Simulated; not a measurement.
# ScMn4Al8, PBE: a self-consistent calculation at fixed positions

Program: an electronic-structure code (development build), plane waves with its own PAW datasets. The cell is strained, with displaced atoms. It was generated, and needn't be a real material.

## Input

Lengths are in Å, energies in eV and positions fractional. Keys for the starting density, mixing and convergence are left out.

```yaml
crystal:
  lattice:
    - [0.124672, -0.031935, 5.104925]
    - [4.563429, -4.598979, 2.688153]
    - [4.243065, 4.403286, -2.472112]
  atoms:
    - { symbol: Sc, position: [0.997667, 0.994277, 0.003068] }
    - { symbol: Mn, position: [0.502057, 0.99383, 0.505123] }
    - { symbol: Mn, position: [0.513637, 0.496966, 0.001503] }
    - { symbol: Mn, position: [0.003162, 0.995147, 0.491899] }
    - { symbol: Mn, position: [0.998304, 0.490438, 0.9956] }
    - { symbol: Al, position: [0.491582, 0.781152, 0.783984] }
    - { symbol: Al, position: [0.270923, 0.215905, 0.786036] }
    - { symbol: Al, position: [0.499663, 0.215844, 0.22883] }
    - { symbol: Al, position: [0.731798, 0.78245, 0.202966] }
    - { symbol: Al, position: [0.993879, 0.34571, 0.324791] }
    - { symbol: Al, position: [0.335628, 0.673894, 0.338656] }
    - { symbol: Al, position: [0.004562, 0.669578, 0.661262] }
    - { symbol: Al, position: [0.667925, 0.337531, 0.662864] }
kpoints:
  mp_grid: { grid: [4, 3, 3], shift: [0.0, 0.0, 0.0] }
magnetization:
  spin_polarized: false
scf:
  occupations: { method: fermi_dirac }
  lower_state_search: "off"
hamiltonian:
  pseudopotentials: { kind: paw }
  xc: pbe
basis:
  ecutwfc: 420
```

## Result

- Free energy: -22034.6261 eV per cell, -1694.9712 eV per atom (its zero depends on the PAW datasets)
- Energy extrapolated to zero smearing: -22034.4587 eV per cell
- Valence electrons: 95
- k-points at the start of the run: 19
- Spin: not polarised

Electrons near each atom are the smooth valence density's integral over a sphere (radii in Å: Sc 1.40, Mn 1.40, Al 1.40). The spheres may overlap, only waves up to 11 Å⁻¹ are summed, and the values aren't ionic charges.

| Atom | Electrons |
|---|---|
| Sc 1 | 9.44 |
| Mn 2 | 14.72 |
| Mn 3 | 14.73 |
| Mn 4 | 14.77 |
| Mn 5 | 14.83 |
| Al 6 | 2.37 |
| Al 7 | 2.34 |
| Al 8 | 2.32 |
| Al 9 | 2.38 |
| Al 10 | 2.18 |
| Al 11 | 2.21 |
| Al 12 | 2.15 |
| Al 13 | 2.18 |

Long-wave Fourier components of the smooth valence density, as its integral over the cell times exp(-iG·r), in electrons:

| h k l | d, Å | Re | Im |
|---|---|---|---|
| 0 1 0 | 6.418 | 6.95 | 0.41 |
| 0 0 1 | 6.144 | 7.02 | -0.26 |
| 1 1 0 | 4.508 | 6.29 | -1.60 |
| 0 1 -1 | 4.482 | -40.5 | -0.95 |
| 1 1 -1 | 4.454 | 5.69 | 0.16 |
| 1 0 0 | 4.412 | 6.48 | 1.20 |
| 0 1 1 | 4.396 | -40.3 | -2.11 |
| 1 0 -1 | 4.322 | 6.22 | 2.28 |
| 1 2 0 | 3.234 | 6.18 | 2.50 |
| 1 2 -1 | 3.230 | 6.03 | 3.54 |
| 0 2 0 | 3.209 | 46.1 | 3.83 |
| 1 1 1 | 3.147 | 6.24 | -2.41 |
| 1 -1 0 | 3.130 | 6.05 | -0.79 |
| 1 0 1 | 3.129 | 6.39 | 0.60 |

This state isn't known to be the ground state.
